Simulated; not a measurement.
# K2PtS2, PBE: a self-consistent calculation at fixed positions

Program: an electronic-structure code (development build), plane waves with its own PAW datasets. The cell is strained, with displaced atoms. It was generated, and needn't be a real material.

## Input

Lengths are in Å, energies in eV and positions fractional. Keys for the starting density, mixing and convergence are left out.

```yaml
crystal:
  lattice:
    - [0.000708, -0.002077, 3.597189]
    - [4.68478, -3.545157, 1.801567]
    - [4.689436, 3.552257, -1.799718]
  atoms:
    - { symbol: K, position: [0.48285, 0.726147, 0.668154] }
    - { symbol: K, position: [0.465914, 0.326762, 0.302821] }
    - { symbol: Pt, position: [0.992445, 0.019803, 0.000574] }
    - { symbol: S, position: [0.7655, 0.799832, 0.216464] }
    - { symbol: S, position: [0.349279, 0.216843, 0.779256] }
kpoints:
  mp_grid: { grid: [6, 3, 3], shift: [0.5, 0.5, 0.0] }
magnetization:
  spin_polarized: false
scf:
  occupations: { method: fermi_dirac }
  lower_state_search: "off"
hamiltonian:
  pseudopotentials: { kind: paw }
  xc: pbe
basis:
  ecutwfc: 420
```

## Result

- Free energy: -17406.8939 eV per cell, -3481.3788 eV per atom (its zero depends on the PAW datasets)
- Energy extrapolated to zero smearing: -17406.8935 eV per cell
- Valence electrons: 48
- k-points at the start of the run: 27
- Spin: not polarised

Electrons near each atom are the smooth valence density's integral over a sphere (radii in Å: K 1.40, Pt 1.40, S 1.32). The spheres may overlap, only waves up to 11 Å⁻¹ are summed, and the values aren't ionic charges.

| Atom | Electrons |
|---|---|
| K 1 | 7.87 |
| K 2 | 7.87 |
| Pt 3 | 17.30 |
| S 4 | 5.52 |
| S 5 | 5.58 |

Long-wave Fourier components of the smooth valence density, as the integral over the cell of the density times exp(-iG·r), in electrons:

| h k l | d, Å | Re | Im |
|---|---|---|---|
| 0 0 1 | 5.662 | 11.4 | -0.58 |
| 0 1 0 | 5.653 | 13.3 | -1.29 |
| 0 1 1 | 4.687 | 13.0 | -1.44 |
| 0 1 -1 | 3.548 | 17.3 | -4.02 |
| 1 1 0 | 3.359 | 8.93 | 1.67 |
| 1 0 -1 | 3.358 | 11.1 | 3.35 |
| 1 1 -1 | 3.210 | 0.02 | 0.57 |
| 1 0 0 | 3.207 | -0.40 | -0.68 |
| 0 1 2 | 2.861 | 19.6 | -1.20 |
| 0 2 1 | 2.858 | 19.5 | -4.67 |
| 0 0 2 | 2.831 | -0.37 | -1.34 |
| 0 2 0 | 2.827 | -1.45 | 0.42 |
| 1 0 -2 | 2.649 | 14.7 | 0.57 |
| 1 1 1 | 2.648 | 15.7 | 0.09 |

This state isn't known to be the ground state.
